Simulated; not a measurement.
# Pt2Si2La, r2SCAN: a self-consistent calculation at fixed positions

Program: an electronic-structure code (development build), plane waves with its own PAW datasets. The cell is a known structure type with other elements put in, then strained and with its atoms displaced. It was generated, and needn't be a real material.

## Input

Lengths are in Å, energies in eV and positions fractional. Keys for the starting density, mixing and convergence are left out.

```yaml
crystal:
  lattice:
    - [-0.041352, 4.082248, -0.02228]
    - [4.130339, -0.041352, 0.016173]
    - [2.024461, 2.048045, -5.178147]
  atoms:
    - { symbol: Pt, position: [0.737547, 0.21277, 0.492579] }
    - { symbol: Pt, position: [0.226128, 0.747202, 0.495451] }
    - { symbol: Si, position: [0.380608, 0.416814, 0.247043] }
    - { symbol: Si, position: [0.625465, 0.678, 0.736111] }
    - { symbol: La, position: [0.952161, 0.983511, 0.018247] }
kpoints:
  mp_grid: { grid: [5, 5, 4], shift: [0.0, 0.5, 0.5] }
magnetization:
  spin_polarized: false
scf:
  occupations: { method: cold, width: 0.2333 }
  lower_state_search: "off"
hamiltonian:
  pseudopotentials: { kind: paw }
  xc: r2scan
basis:
  ecutwfc: 500
```

## Result

- Free energy: -32620.5251 eV per cell, -6524.1050 eV per atom (its zero depends on the PAW datasets)
- Energy extrapolated to zero smearing: -32620.5293 eV per cell
- Valence electrons: 55
- k-points at the start of the run: 50
- Spin: not polarised

Electrons near each atom are the smooth valence density's integral over a sphere (radii in Å: Pt 1.40, Si 1.40, La 1.40). The spheres may overlap, only waves up to 11 Å⁻¹ are summed, and the values aren't ionic charges.

| Atom | Electrons |
|---|---|
| Pt 1 | 17.46 |
| Pt 2 | 17.41 |
| Si 3 | 3.96 |
| Si 4 | 4.16 |
| La 5 | 8.30 |

Long-wave Fourier components of the smooth valence density, as its integral over the cell times exp(-iG·r), in electrons:

| h k l | d, Å | Re | Im |
|---|---|---|---|
| 0 0 1 | 5.175 | -22.7 | -2.01 |
| 0 1 0 | 3.846 | 6.10 | 1.72 |
| 0 1 1 | 3.825 | 0.12 | 0.10 |
| 1 0 1 | 3.811 | 2.41 | 0.90 |
| 1 0 0 | 3.783 | 3.68 | 1.84 |
| 1 -1 0 | 2.933 | -15.5 | 1.62 |
| 1 1 1 | 2.874 | -14.8 | -5.32 |
| 0 1 -1 | 2.658 | 2.14 | 0.13 |
| 1 0 2 | 2.649 | 4.52 | 0.40 |
| 0 1 2 | 2.638 | 6.37 | -0.10 |
| 1 0 -1 | 2.621 | 2.89 | 1.08 |
| 0 0 2 | 2.587 | 20.0 | 0.55 |
| 1 -1 1 | 2.566 | 21.0 | 0.62 |
| 1 -1 -1 | 2.537 | 20.6 | -0.06 |

This state isn't known to be the ground state.
